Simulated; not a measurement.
# CoGeS4Li2, r2SCAN: a self-consistent calculation at fixed positions

Program: an electronic-structure code (development build), plane waves with its own PAW datasets. The cell is a known structure type with other elements put in, then strained and with its atoms displaced. It was generated, and needn't be a real material.

## Input

Lengths are in Å, energies in eV and positions fractional. Keys for the starting density, mixing and convergence are left out.

```yaml
crystal:
  lattice:
    - [-2.966887, 3.034089, 3.587755]
    - [3.038231, -3.034925, 3.648421]
    - [3.052096, 3.120133, -3.588457]
  atoms:
    - { symbol: Co, position: [0.025263, 0.980822, 0.011599] }
    - { symbol: Ge, position: [0.550843, 0.530002, 0.036957] }
    - { symbol: S, position: [0.45269, 0.500232, 0.616872] }
    - { symbol: S, position: [0.471119, 0.148506, 0.031716] }
    - { symbol: S, position: [0.87222, 0.855205, 0.405506] }
    - { symbol: S, position: [0.114293, 0.583709, 0.034881] }
    - { symbol: Li, position: [0.740409, 0.257114, 0.550345] }
    - { symbol: Li, position: [0.243488, 0.768729, 0.538457] }
kpoints:
  mp_grid: { grid: [4, 4, 4], shift: [0.5, 0.0, 0.5] }
magnetization:
  spin_polarized: false
scf:
  occupations: { method: fermi_dirac }
  lower_state_search: "off"
hamiltonian:
  pseudopotentials: { kind: paw }
  xc: r2scan
basis:
  ecutwfc: 500
```

## Result

- Free energy: -13469.5726 eV per cell, -1683.6966 eV per atom (its zero depends on the PAW datasets)
- Energy extrapolated to zero smearing: -13469.4996 eV per cell
- Valence electrons: 61
- k-points at the start of the run: 32
- Spin: not polarised

Electrons near each atom are the smooth valence density's integral over a sphere (radii in Å: Co 1.39, Ge 1.40, S 1.32, Li 1.40). The spheres may overlap, only waves up to 11 Å⁻¹ are summed, and the values aren't ionic charges.

| Atom | Electrons |
|---|---|
| Co 1 | 16.00 |
| Ge 2 | 13.90 |
| S 3 | 5.49 |
| S 4 | 5.53 |
| S 5 | 5.75 |
| S 6 | 5.37 |
| Li 7 | 3.09 |
| Li 8 | 3.62 |

Long-wave Fourier components of the smooth valence density, as its integral over the cell times exp(-iG·r), in electrons:

| h k l | d, Å | Re | Im |
|---|---|---|---|
| 0 1 0 | 4.704 | 0.48 | 6.15 |
| 0 1 -1 | 4.688 | 0.73 | 2.26 |
| 1 0 0 | 4.686 | 1.37 | -0.55 |
| 1 0 -1 | 4.614 | 1.09 | -1.06 |
| 0 0 1 | 4.389 | 22.6 | -3.66 |
| 1 -1 0 | 4.268 | 22.6 | -8.16 |
| 1 1 -1 | 3.618 | 11.6 | -4.68 |
| 1 -1 1 | 3.076 | 15.5 | -9.63 |
| 1 -1 -1 | 3.044 | 18.5 | -3.42 |
| 1 1 0 | 2.811 | 23.2 | 1.82 |
| 0 2 -1 | 2.779 | 23.0 | -4.98 |
| 1 1 -2 | 2.773 | 22.1 | 8.64 |
| 2 0 -1 | 2.740 | 24.4 | -10.3 |
| 1 0 1 | 2.600 | 4.37 | -2.54 |

This state isn't known to be the ground state.
